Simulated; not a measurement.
# CH4, r2SCAN: a self-consistent calculation at fixed positions

Program: an electronic-structure code (development build), plane waves with its own PAW datasets. The system is an isolated atom, molecule or cluster in a periodic box.

## Input

Lengths are in Å, energies in eV and positions fractional. Keys for the starting density, mixing and convergence are left out.

```yaml
crystal:
  lattice:
    - [9.439592, 0.0, 0.0]
    - [0.0, 9.41511, 0.0]
    - [0.0, 0.0, 8.962452]
  atoms:
    - { symbol: C, position: [0.49985542, 0.503500786, 0.498247688] }
    - { symbol: H, position: [0.502147694, 0.409100971, 0.430829617] }
    - { symbol: H, position: [0.408039921, 0.500662902, 0.564703937] }
    - { symbol: H, position: [0.495980951, 0.590899029, 0.429763036] }
    - { symbol: H, position: [0.591960079, 0.499524241, 0.570236964] }
kpoints:
  mp_grid: { grid: [1, 1, 1], shift: [0.0, 0.0, 0.0] }
magnetization:
  spin_polarized: false
scf:
  occupations: { method: cold, width: 0.0595 }
  lower_state_search: "off"
hamiltonian:
  pseudopotentials: { kind: paw }
  xc: r2scan
basis:
  ecutwfc: 500
```

## Result

- Free energy: -316.5877 eV per cell, -63.3175 eV per atom (its zero depends on the PAW datasets)
- Energy extrapolated to zero smearing: -316.5877 eV per cell
- Valence electrons: 8
- k-points at the start of the run: 1
- Spin: not polarised

Electrons near each atom are the smooth valence density's integral over a sphere (radii in Å: C 1.06, H 0.66). The spheres may overlap, only waves up to 11 Å⁻¹ are summed, and the values aren't ionic charges.

| Atom | Electrons |
|---|---|
| C 1 | 4.75 |
| H 2 | 0.90 |
| H 3 | 0.93 |
| H 4 | 0.96 |
| H 5 | 0.88 |

Long-wave Fourier components of the smooth valence density, as its integral over the cell times exp(-iG·r), in electrons:

| h k l | d, Å | Re | Im |
|---|---|---|---|
| 1 0 0 | 9.440 | -7.32 | -0.01 |
| 0 1 0 | 9.415 | -7.33 | 0.09 |
| 0 0 1 | 8.963 | -7.25 | -0.07 |
| 1 1 0 | 6.666 | 6.71 | -0.07 |
| 1 -1 0 | 6.666 | 6.68 | 0.09 |
| 1 0 1 | 6.500 | 6.63 | 0.18 |
| 1 0 -1 | 6.500 | 6.66 | -0.15 |
| 0 1 1 | 6.492 | 6.65 | -0.12 |
| 0 1 -1 | 6.492 | 6.65 | -0.04 |
| 1 1 1 | 5.349 | -6.09 | 0.00 |
| 1 1 -1 | 5.349 | -6.12 | 0.12 |
| 1 -1 1 | 5.349 | -6.06 | -0.14 |
| 1 -1 -1 | 5.349 | -6.09 | -0.04 |
| 2 0 0 | 4.720 | 5.64 | 0.02 |

This state isn't known to be the ground state.
